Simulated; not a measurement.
# Mg8Au4, r2SCAN: a self-consistent calculation at fixed positions

Program: an electronic-structure code (development build), plane waves with its own PAW datasets. The cell matches entry 1510233 of the Crystallography Open Database, at 1.017 times its volume per atom.

## Input

Lengths are in Å, energies in eV and positions fractional. Keys for the starting density, mixing and convergence are left out.

```yaml
crystal:
  lattice:
    - [6.1476078, 0.0, 0.0]
    - [0.0, 4.5448458, 0.0]
    - [0.0, 0.0, 8.30138207]
  atoms:
    - { symbol: Mg, position: [0.811, 0.25, 0.071] }
    - { symbol: Mg, position: [0.689, 0.75, 0.571] }
    - { symbol: Mg, position: [0.311, 0.25, 0.429] }
    - { symbol: Mg, position: [0.189, 0.75, 0.929] }
    - { symbol: Au, position: [0.284, 0.25, 0.101] }
    - { symbol: Au, position: [0.216, 0.75, 0.601] }
    - { symbol: Au, position: [0.784, 0.25, 0.399] }
    - { symbol: Au, position: [0.716, 0.75, 0.899] }
    - { symbol: Mg, position: [0.468, 0.25, 0.775] }
    - { symbol: Mg, position: [0.032, 0.75, 0.275] }
    - { symbol: Mg, position: [0.968, 0.25, 0.725] }
    - { symbol: Mg, position: [0.532, 0.75, 0.225] }
kpoints:
  mp_grid: { grid: [3, 4, 2], shift: [0.0, 0.5, 0.5] }
magnetization:
  spin_polarized: false
scf:
  occupations: { method: fermi_dirac }
  lower_state_search: "off"
hamiltonian:
  pseudopotentials: { kind: paw }
  xc: r2scan
basis:
  ecutwfc: 500
```

## Result

- Free energy: -68071.2745 eV per cell, -5672.6062 eV per atom (its zero depends on the PAW datasets)
- Energy extrapolated to zero smearing: -68071.2235 eV per cell
- Valence electrons: 156
- k-points at the start of the run: 4
- Spin: not polarised

Electrons near each atom are the smooth valence density's integral over a sphere (radii in Å: Mg 1.40, Au 1.40). The spheres may overlap, only waves up to 11 Å⁻¹ are summed, and the values aren't ionic charges.

| Atom | Electrons |
|---|---|
| Mg 1 | 9.01 |
| Mg 2 | 9.01 |
| Mg 3 | 9.01 |
| Mg 4 | 9.01 |
| Au 5 | 17.92 |
| Au 6 | 17.92 |
| Au 7 | 17.92 |
| Au 8 | 17.92 |
| Mg 9 | 8.90 |
| Mg 10 | 8.90 |
| Mg 11 | 8.90 |
| Mg 12 | 8.90 |

Long-wave Fourier components of the smooth valence density, as its integral over the cell times exp(-iG·r), in electrons:

| h k l | d, Å | Re | Im |
|---|---|---|---|
| 1 0 1 | 4.940 | -4.53 | 0.00 |
| 1 0 -1 | 4.940 | -4.53 | 0.00 |
| 0 0 2 | 4.151 | 7.04 | 0.00 |
| 0 1 1 | 3.986 | -16.5 | 0.00 |
| 0 1 -1 | 3.986 | 16.5 | 0.00 |
| 1 0 2 | 3.440 | -25.3 | 0.00 |
| 1 0 -2 | 3.440 | 25.3 | 0.00 |
| 1 1 1 | 3.345 | -16.5 | 0.00 |
| 1 1 -1 | 3.345 | -16.5 | 0.00 |
| 1 -1 1 | 3.345 | 16.5 | 0.00 |
| 1 -1 -1 | 3.345 | 16.5 | 0.00 |
| 2 0 0 | 3.074 | -38.0 | 0.00 |
| 2 0 1 | 2.882 | 8.69 | 0.00 |
| 2 0 -1 | 2.882 | -8.69 | 0.00 |

This state isn't known to be the ground state.
